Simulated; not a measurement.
# SrPdSn3, PBE: a self-consistent calculation at fixed positions

Program: an electronic-structure code (development build), plane waves with its own PAW datasets. The cell is strained, with displaced atoms. It was generated, and needn't be a real material.

## Input

Lengths are in Å, energies in eV and positions fractional. Keys for the starting density, mixing and convergence are left out.

```yaml
crystal:
  lattice:
    - [-0.081605, 4.838631, -0.047092]
    - [4.783095, -0.081605, -0.007951]
    - [2.360066, 2.433716, -5.756265]
  atoms:
    - { symbol: Sr, position: [0.039663, 0.968131, 0.007147] }
    - { symbol: Pd, position: [0.608929, 0.666014, 0.756856] }
    - { symbol: Sn, position: [0.767602, 0.249179, 0.511215] }
    - { symbol: Sn, position: [0.295036, 0.786048, 0.492332] }
    - { symbol: Sn, position: [0.441919, 0.42623, 0.185527] }
kpoints:
  mp_grid: { grid: [4, 4, 3], shift: [0.5, 0.5, 0.5] }
magnetization:
  spin_polarized: false
scf:
  occupations: { method: fermi_dirac }
  lower_state_search: "off"
hamiltonian:
  pseudopotentials: { kind: paw }
  xc: pbe
basis:
  ecutwfc: 420
```

## Result

- Free energy: -28591.9911 eV per cell, -5718.3982 eV per atom (its zero depends on the PAW datasets)
- Energy extrapolated to zero smearing: -28591.9494 eV per cell
- Valence electrons: 70
- k-points at the start of the run: 24
- Spin: not polarised

Electrons near each atom are the smooth valence density's integral over a sphere (radii in Å: Sr 1.40, Pd 1.40, Sn 1.40). The spheres may overlap, only waves up to 11 Å⁻¹ are summed, and the values aren't ionic charges.

| Atom | Electrons |
|---|---|
| Sr 1 | 8.00 |
| Pd 2 | 17.40 |
| Sn 3 | 12.26 |
| Sn 4 | 12.26 |
| Sn 5 | 12.40 |

Long-wave Fourier components of the smooth valence density, as its integral over the cell times exp(-iG·r), in electrons:

| h k l | d, Å | Re | Im |
|---|---|---|---|
| 0 0 1 | 5.728 | -10.5 | 4.99 |
| 1 0 1 | 4.487 | -10.4 | -5.41 |
| 1 0 0 | 4.424 | -16.7 | 4.20 |
| 0 1 1 | 4.418 | -15.8 | 1.20 |
| 0 1 0 | 4.406 | -8.03 | 9.00 |
| 1 -1 0 | 3.459 | 7.75 | 2.87 |
| 1 1 1 | 3.344 | 9.09 | -0.39 |
| 1 0 2 | 3.026 | 16.5 | -2.25 |
| 0 1 2 | 2.989 | 11.8 | -2.22 |
| 0 1 -1 | 2.978 | 11.9 | -0.46 |
| 1 -1 1 | 2.976 | 18.8 | -0.44 |
| 1 0 -1 | 2.969 | 13.3 | -0.17 |
| 1 -1 -1 | 2.946 | 28.5 | -6.47 |
| 1 1 2 | 2.908 | 22.6 | -2.61 |

This state isn't known to be the ground state.
